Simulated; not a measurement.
# Sm3TaO, a composed functional: a self-consistent calculation at fixed positions

Program: an electronic-structure code (development build), plane waves with its own PAW datasets. The cell is a known structure type with other elements put in, at an estimated volume. It was generated, and needn't be a real material.

## Input

Lengths are in Å, energies in eV and positions fractional. Keys for the starting density, mixing and convergence are left out.

```yaml
crystal:
  lattice:
    - [4.800109, 0.0, 0.0]
    - [0.0, 4.800109, 0.0]
    - [0.0, 0.0, 4.800109]
  atoms:
    - { symbol: Sm, position: [0.0, 0.5, 0.5], spin: 5.0 }
    - { symbol: Sm, position: [0.5, 0.0, 0.5], spin: 5.0 }
    - { symbol: Sm, position: [0.5, 0.5, 0.0], spin: 5.0 }
    - { symbol: Ta, position: [0.0, 0.0, 0.0], spin: 0.0 }
    - { symbol: O, position: [0.5, 0.5, 0.5], spin: 0.0 }
kpoints:
  mp_grid: { grid: [2, 2, 2], shift: [0, 0, 0] }
magnetization:
  spin_polarized: true
scf:
  occupations: { method: fermi_dirac }
hamiltonian:
  pseudopotentials: { kind: paw }
  xc: { exchange: pbesol, correlation: pbesol, exx: { coeff: 0.055 } }
basis:
  ecutwfc: 420
```

## Result

The hybrid ran on the mesh above. Its free energy and density were then corrected to a 4×4×4 mesh, by adding the change that a PBEsol run showed between the two meshes.

- Free energy: -34828.4809 eV per cell, -6965.6962 eV per atom (its zero depends on the PAW datasets)
- Valence electrons: 67
- Spin: collinear
- Total spin moment of the cell: about 16.7 μB

Electrons near each atom are the smooth valence density's integral over a sphere (radii in Å: Sm 1.40, Ta 1.40, O 0.95). The spheres may overlap, only waves up to 11 Å⁻¹ are summed, and the values aren't ionic charges. The spin moments are the program's own, from other spheres that don't overlap.

| Atom | Electrons | Spin moment, μB |
|---|---|---|
| Sm 1 | 13.89 | 5.35 |
| Sm 2 | 13.89 | 5.35 |
| Sm 3 | 13.89 | 5.35 |
| Ta 4 | 10.93 | 0.20 |
| O 5 | 5.73 | -0.07 |

Long-wave Fourier components of the smooth valence density, as its integral over the cell times exp(-iG·r), in electrons:

| h k l | d, Å | Re | Im |
|---|---|---|---|
| 0 0 1 | 4.800 | -7.80 | 0.00 |
| 0 1 0 | 4.800 | -7.80 | 0.00 |
| 1 0 0 | 4.800 | -7.80 | 0.00 |
| 0 1 1 | 3.394 | 2.43 | 0.00 |
| 0 1 -1 | 3.394 | 2.43 | 0.00 |
| 1 0 1 | 3.394 | 2.43 | 0.00 |
| 1 0 -1 | 3.394 | 2.43 | 0.00 |
| 1 1 0 | 3.394 | 2.43 | 0.00 |
| 1 -1 0 | 3.394 | 2.43 | 0.00 |
| 1 1 1 | 2.771 | 25.6 | 0.00 |
| 1 1 -1 | 2.771 | 25.6 | 0.00 |
| 1 -1 1 | 2.771 | 25.6 | 0.00 |
| 1 -1 -1 | 2.771 | 25.6 | 0.00 |
| 0 0 2 | 2.400 | 29.0 | 0.00 |

This state isn't known to be the ground state. An open f shell has many self-consistent states, and a run often ends in a higher one.
